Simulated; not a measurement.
# Ir4As12Au, PBE: a self-consistent calculation at fixed positions

Program: an electronic-structure code (development build), plane waves with its own PAW datasets. The cell is a crystal's, with a point defect. It was generated, and needn't be a real material.

## Input

Lengths are in Å, energies in eV and positions fractional. Keys for the starting density, mixing and convergence are left out.

```yaml
crystal:
  lattice:
    - [-4.449436, 4.276193, 4.359813]
    - [4.332014, -4.124266, 4.090465]
    - [4.53091, 4.20574, -4.207886]
  atoms:
    - { symbol: Ir, position: [0.477918, 0.50872, 0.560303] }
    - { symbol: Ir, position: [0.971961, 0.964971, 0.456634] }
    - { symbol: Ir, position: [0.543742, 0.036894, 0.003371] }
    - { symbol: Ir, position: [0.021792, 0.473234, 0.972763] }
    - { symbol: As, position: [0.47961, 0.142012, 0.346502] }
    - { symbol: As, position: [0.779306, 0.164385, 0.709661] }
    - { symbol: As, position: [0.489315, 0.81706, 0.609814] }
    - { symbol: As, position: [0.216426, 0.865065, 0.312697] }
    - { symbol: As, position: [0.335605, 0.457865, 0.121372] }
    - { symbol: As, position: [0.697298, 0.7813, 0.11331] }
    - { symbol: As, position: [0.655127, 0.511359, 0.853194] }
    - { symbol: As, position: [0.326259, 0.148207, 0.834231] }
    - { symbol: As, position: [0.160362, 0.353726, 0.472756] }
    - { symbol: As, position: [0.116894, 0.618522, 0.766843] }
    - { symbol: As, position: [0.875339, 0.695286, 0.528125] }
    - { symbol: As, position: [0.844143, 0.287207, 0.152114] }
    - { symbol: Au, position: [0.979347, 0.006607, 0.091466] }
kpoints:
  mp_grid: { grid: [3, 3, 3], shift: [0.5, 0.5, 0.5] }
magnetization:
  spin_polarized: false
scf:
  occupations: { method: fermi_dirac }
  lower_state_search: "off"
hamiltonian:
  pseudopotentials: { kind: paw }
  xc: pbe
basis:
  ecutwfc: 420
```

## Result

- Free energy: -119153.5395 eV per cell, -7009.0317 eV per atom (its zero depends on the PAW datasets)
- Energy extrapolated to zero smearing: -119153.4451 eV per cell
- Valence electrons: 267
- k-points at the start of the run: 14
- Spin: not polarised

Electrons near each atom are the smooth valence density's integral over a sphere (radii in Å: Ir 1.40, As 1.40, Au 1.40). The spheres may overlap, only waves up to 11 Å⁻¹ are summed, and the values aren't ionic charges.

| Atom | Electrons |
|---|---|
| Ir 1 | 17.07 |
| Ir 2 | 16.45 |
| Ir 3 | 16.67 |
| Ir 4 | 16.68 |
| As 5 | 14.21 |
| As 6 | 14.61 |
| As 7 | 14.59 |
| As 8 | 14.36 |
| As 9 | 14.13 |
| As 10 | 14.86 |
| As 11 | 14.84 |
| As 12 | 14.28 |
| As 13 | 15.02 |
| As 14 | 14.29 |
| As 15 | 14.46 |
| As 16 | 15.18 |
| Au 17 | 18.10 |

Long-wave Fourier components of the smooth valence density, as its integral over the cell times exp(-iG·r), in electrons:

| h k l | d, Å | Re | Im |
|---|---|---|---|
| 1 0 -1 | 6.199 | 9.31 | 28.8 |
| 0 0 1 | 6.185 | 6.44 | -0.58 |
| 1 0 0 | 6.094 | 4.67 | 2.82 |
| 1 -1 0 | 6.066 | 5.42 | 7.10 |
| 0 1 0 | 6.029 | 4.51 | -4.33 |
| 0 1 -1 | 5.877 | 2.35 | 8.64 |
| 1 -1 -1 | 4.430 | -22.0 | 19.8 |
| 1 -1 1 | 4.238 | -17.8 | -8.30 |
| 1 1 -1 | 4.222 | -19.0 | 6.39 |
| 1 0 -2 | 3.594 | -19.2 | 6.31 |
| 2 -1 -1 | 3.593 | -30.9 | 30.2 |
| 0 1 1 | 3.573 | -5.83 | -40.2 |
| 2 0 -1 | 3.541 | -24.7 | -10.5 |
| 1 0 1 | 3.533 | -3.39 | 2.98 |

This state isn't known to be the ground state.
